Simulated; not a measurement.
# Cs2Au2O4, r2SCAN: a self-consistent calculation at fixed positions

Program: an electronic-structure code (development build), plane waves with its own PAW datasets. The cell is a known structure type with other elements put in, at an estimated volume. It was generated, and needn't be a real material.

## Input

Lengths are in Å, energies in eV and positions fractional. Keys for the starting density, mixing and convergence are left out.

```yaml
crystal:
  lattice:
    - [4.609087, 0.0, 0.0]
    - [2.304543, -6.216203, 0.0]
    - [0.0, 0.0, -6.024157]
  atoms:
    - { symbol: Cs, position: [0.311, 0.378, 0.75] }
    - { symbol: Cs, position: [0.689, 0.622, 0.25] }
    - { symbol: Au, position: [0.0, 0.0, 0.75] }
    - { symbol: Au, position: [0.0, 0.0, 0.25] }
    - { symbol: O, position: [0.118, 0.764, 0.0] }
    - { symbol: O, position: [0.882, 0.236, 0.5] }
    - { symbol: O, position: [0.882, 0.236, 0.0] }
    - { symbol: O, position: [0.118, 0.764, 0.5] }
kpoints:
  mp_grid: { grid: [4, 3, 3], shift: [0.0, 0.0, 0.5] }
magnetization:
  spin_polarized: false
scf:
  occupations: { method: cold, width: 0.0211 }
  lower_state_search: "off"
hamiltonian:
  pseudopotentials: { kind: paw }
  xc: r2scan
basis:
  ecutwfc: 500
```

## Result

- Free energy: -39968.7550 eV per cell, -4996.0944 eV per atom (its zero depends on the PAW datasets)
- Energy extrapolated to zero smearing: -39968.7550 eV per cell
- Valence electrons: 80
- k-points at the start of the run: 14
- Spin: not polarised

Electrons near each atom are the smooth valence density's integral over a sphere (radii in Å: Cs 1.40, Au 1.40, O 0.95). The spheres may overlap, only waves up to 11 Å⁻¹ are summed, and the values aren't ionic charges.

| Atom | Electrons |
|---|---|
| Cs 1 | 6.74 |
| Cs 2 | 6.74 |
| Au 3 | 17.94 |
| Au 4 | 17.94 |
| O 5 | 5.58 |
| O 6 | 5.58 |
| O 7 | 5.58 |
| O 8 | 5.58 |

Long-wave Fourier components of the smooth valence density, as its integral over the cell times exp(-iG·r), in electrons:

| h k l | d, Å | Re | Im |
|---|---|---|---|
| 0 1 0 | 6.216 | 25.6 | 0.00 |
| 0 1 1 | 4.326 | 7.17 | 0.00 |
| 0 1 -1 | 4.326 | -7.17 | 0.00 |
| 1 0 0 | 4.322 | 41.1 | 0.00 |
| 1 1 0 | 4.322 | 41.1 | 0.00 |
| 1 0 1 | 3.511 | 7.38 | 0.00 |
| 1 0 -1 | 3.511 | -7.38 | 0.00 |
| 1 1 1 | 3.511 | -7.38 | 0.00 |
| 1 1 -1 | 3.511 | 7.38 | 0.00 |
| 0 2 0 | 3.108 | 6.02 | 0.00 |
| 1 2 0 | 3.082 | 18.4 | 0.00 |
| 1 -1 0 | 3.082 | 18.4 | 0.00 |
| 0 0 2 | 3.012 | -11.3 | 0.00 |
| 0 2 1 | 2.762 | -4.95 | 0.00 |

This state isn't known to be the ground state.
